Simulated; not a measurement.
# H2Co6, r2SCAN: a self-consistent calculation at fixed positions

Program: an electronic-structure code (development build), plane waves with its own PAW datasets. The cell is a known structure type with other elements put in, then strained and with its atoms displaced. It was generated, and needn't be a real material.

## Input

Lengths are in Å, energies in eV and positions fractional. Keys for the starting density, mixing and convergence are left out.

```yaml
crystal:
  lattice:
    - [4.775138, 0.045079, 0.002602]
    - [-2.348529, 4.124414, 0.040709]
    - [0.002088, 0.03893, 3.895174]
  atoms:
    - { symbol: H, position: [0.360973, 0.707418, 0.257309] }
    - { symbol: H, position: [0.665358, 0.315056, 0.735836] }
    - { symbol: Co, position: [0.886095, 0.651418, 0.218261] }
    - { symbol: Co, position: [0.152709, 0.874945, 0.77521] }
    - { symbol: Co, position: [0.307412, 0.110344, 0.220815] }
    - { symbol: Co, position: [0.195767, 0.353627, 0.730224] }
    - { symbol: Co, position: [0.876644, 0.225416, 0.271408] }
    - { symbol: Co, position: [0.701809, 0.834838, 0.742959] }
kpoints:
  mp_grid: { grid: [4, 4, 5], shift: [0.0, 0.0, 0.0] }
magnetization:
  spin_polarized: false
scf:
  occupations: { method: fermi_dirac }
  lower_state_search: "off"
hamiltonian:
  pseudopotentials: { kind: paw }
  xc: r2scan
basis:
  ecutwfc: 500
```

## Result

- Free energy: -30811.4580 eV per cell, -3851.4322 eV per atom (its zero depends on the PAW datasets)
- Energy extrapolated to zero smearing: -30811.2277 eV per cell
- Valence electrons: 104
- k-points at the start of the run: 42
- Spin: not polarised

Electrons near each atom are the smooth valence density's integral over a sphere (radii in Å: H 0.66, Co 1.39). The spheres may overlap, only waves up to 11 Å⁻¹ are summed, and the values aren't ionic charges.

| Atom | Electrons |
|---|---|
| H 1 | 0.50 |
| H 2 | 0.49 |
| Co 3 | 17.53 |
| Co 4 | 17.82 |
| Co 5 | 17.37 |
| Co 6 | 17.01 |
| Co 7 | 17.18 |
| Co 8 | 16.97 |

Long-wave Fourier components of the smooth valence density, as its integral over the cell times exp(-iG·r), in electrons:

| h k l | d, Å | Re | Im |
|---|---|---|---|
| 1 0 0 | 4.172 | 24.0 | -5.52 |
| 0 1 0 | 4.146 | 13.2 | -0.54 |
| 1 -1 0 | 4.104 | 11.9 | -7.63 |
| 0 0 1 | 3.895 | 3.24 | 0.35 |
| 0 1 1 | 2.868 | -16.2 | 7.54 |
| 1 0 1 | 2.862 | 14.5 | -8.42 |
| 1 -1 -1 | 2.838 | 20.2 | -24.2 |
| 1 0 -1 | 2.832 | -13.1 | 3.65 |
| 1 -1 1 | 2.812 | -19.3 | 5.29 |
| 0 1 -1 | 2.811 | 20.2 | 1.15 |
| 1 1 0 | 2.412 | -21.0 | -5.70 |
| 2 -1 0 | 2.387 | -22.1 | -8.14 |
| 1 -2 0 | 2.373 | -18.1 | -14.4 |
| 2 0 0 | 2.086 | -25.3 | 5.06 |

This state isn't known to be the ground state.
